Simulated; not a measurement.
# S4Cu2Sc2, r2SCAN +U: a self-consistent calculation at fixed positions

Program: an electronic-structure code (development build), plane waves with its own PAW datasets. The cell matches entry 1527295 of the Crystallography Open Database, at 0.964 times its volume per atom.

## Input

Lengths are in Å, energies in eV and positions fractional. Keys for the starting density, mixing and convergence are left out.

```yaml
crystal:
  lattice:
    - [3.6877571, 0.0, 0.0]
    - [-1.84387855, 3.19368872, 0.0]
    - [0.0, 0.0, 12.04721977]
  atoms:
    - { symbol: S, position: [0.3333, 0.6667, 0.388] }
    - { symbol: S, position: [0.3333, 0.6667, 0.888] }
    - { symbol: S, position: [0.6667, 0.3333, 0.1271] }
    - { symbol: S, position: [0.6667, 0.3333, 0.6271] }
    - { symbol: Cu, position: [0.3333, 0.6667, 0.2063] }
    - { symbol: Cu, position: [0.3333, 0.6667, 0.7063] }
    - { symbol: Sc, position: [0.0, 0.0, 0.0] }
    - { symbol: Sc, position: [0.0, 0.0, 0.5] }
kpoints:
  mp_grid: { grid: [6, 6, 2], shift: [0.0, 0.0, 0.0] }
magnetization:
  spin_polarized: true
scf:
  occupations: { method: fermi_dirac, width: 0.0141 }
hamiltonian:
  pseudopotentials: { kind: paw }
  xc: r2scan
  hubbard:
    projectors: all-electron-ortho-atomic
    sites: [{ species: Cu, l: d, u_eff: 4.73 }]
basis:
  ecutwfc: 500
```

## Result

- Free energy: -21177.9800 eV per cell, -2647.2475 eV per atom (its zero depends on the PAW datasets)
- Energy extrapolated to zero smearing: -21177.9800 eV per cell
- Valence electrons: 84
- k-points at the start of the run: 26
- Spin: collinear, with every site's spin moment under 0.01 μB

Electrons near each atom are the smooth valence density's integral over a sphere (radii in Å: S 1.32, Cu 1.40, Sc 1.40). The spheres may overlap, only waves up to 11 Å⁻¹ are summed, and the values aren't ionic charges.

| Atom | Electrons |
|---|---|
| S 1 | 5.58 |
| S 2 | 5.58 |
| S 3 | 5.59 |
| S 4 | 5.59 |
| Cu 5 | 18.85 |
| Cu 6 | 18.85 |
| Sc 7 | 9.59 |
| Sc 8 | 9.59 |

Long-wave Fourier components of the smooth valence density, as its integral over the cell times exp(-iG·r), in electrons:

| h k l | d, Å | Re | Im |
|---|---|---|---|
| 0 0 2 | 6.024 | -10.3 | -18.4 |
| 1 -1 0 | 3.194 | -7.80 | 26.0 |
| 0 1 0 | 3.194 | -7.78 | 26.0 |
| 1 0 0 | 3.194 | -7.78 | -26.0 |
| 0 0 4 | 3.012 | 15.5 | 28.1 |
| 1 -1 2 | 2.822 | 28.3 | -12.7 |
| 1 -1 -2 | 2.822 | 18.9 | -27.6 |
| 0 1 2 | 2.822 | 28.3 | -12.7 |
| 0 1 -2 | 2.822 | 18.9 | -27.6 |
| 1 0 2 | 2.822 | 18.9 | 27.6 |
| 1 0 -2 | 2.822 | 28.3 | 12.7 |
| 1 -1 4 | 2.191 | -13.8 | -1.59 |
| 1 -1 -4 | 2.191 | 25.6 | 21.2 |
| 0 1 4 | 2.191 | -13.8 | -1.57 |

This state isn't known to be the ground state.
